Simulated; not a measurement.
# CdCa2, r2SCANh: a self-consistent calculation at fixed positions

Program: an electronic-structure code (development build), plane waves with its own PAW datasets. The cell is a known structure type with other elements put in, then strained and with its atoms displaced. It was generated, and needn't be a real material.

## Input

Lengths are in Å, energies in eV and positions fractional. Keys for the starting density, mixing and convergence are left out.

```yaml
crystal:
  lattice:
    - [-0.057714, 3.970358, -0.043374]
    - [3.905803, -0.057714, 0.045332]
    - [1.843397, 2.033485, -7.100097]
  atoms:
    - { symbol: Cd, position: [0.054188, 0.061843, 0.977032] }
    - { symbol: Ca, position: [0.342166, 0.354417, 0.287254] }
    - { symbol: Ca, position: [0.670436, 0.660458, 0.719188] }
kpoints:
  mp_grid: { grid: [3, 3, 2], shift: [0, 0, 0] }
magnetization:
  spin_polarized: false
scf:
  occupations: { method: gaussian, width: 0.0309 }
hamiltonian:
  pseudopotentials: { kind: paw }
  xc: r2scanh
basis:
  ecutwfc: 500
```

## Result

The hybrid ran on the mesh above. Its free energy and density were then corrected to a 5×5×3 mesh, by adding the change that an r2SCAN run showed between the two meshes.

- Free energy: -11911.8475 eV per cell, -3970.6158 eV per atom (its zero depends on the PAW datasets)
- Valence electrons: 40
- k-points at the start of the run: 10
- Spin: not polarised

Electrons near each atom are the smooth valence density's integral over a sphere (radii in Å: Cd 1.40, Ca 1.40). The spheres may overlap, only waves up to 11 Å⁻¹ are summed, and the values aren't ionic charges.

| Atom | Electrons |
|---|---|
| Cd 1 | 18.71 |
| Ca 2 | 8.26 |
| Ca 3 | 8.30 |

Long-wave Fourier components of the smooth valence density, as its integral over the cell times exp(-iG·r), in electrons:

| h k l | d, Å | Re | Im |
|---|---|---|---|
| 0 0 1 | 7.098 | 14.7 | 2.76 |
| 1 0 1 | 3.843 | 5.68 | -2.48 |
| 1 0 0 | 3.801 | 7.82 | -4.88 |
| 0 1 0 | 3.786 | 6.80 | -5.49 |
| 0 1 1 | 3.743 | 6.10 | -3.13 |
| 0 0 2 | 3.549 | 2.91 | 4.70 |
| 1 0 2 | 3.073 | 22.8 | -1.45 |
| 0 1 -1 | 3.045 | 21.9 | -7.18 |
| 1 0 -1 | 3.009 | 22.3 | -6.48 |
| 0 1 2 | 2.979 | 22.7 | -2.16 |
| 1 -1 0 | 2.824 | 23.4 | 0.69 |
| 1 1 1 | 2.744 | 20.5 | -8.03 |
| 1 -1 1 | 2.653 | 10.5 | 2.36 |
| 1 -1 -1 | 2.596 | 9.12 | -1.24 |

This state isn't known to be the ground state.
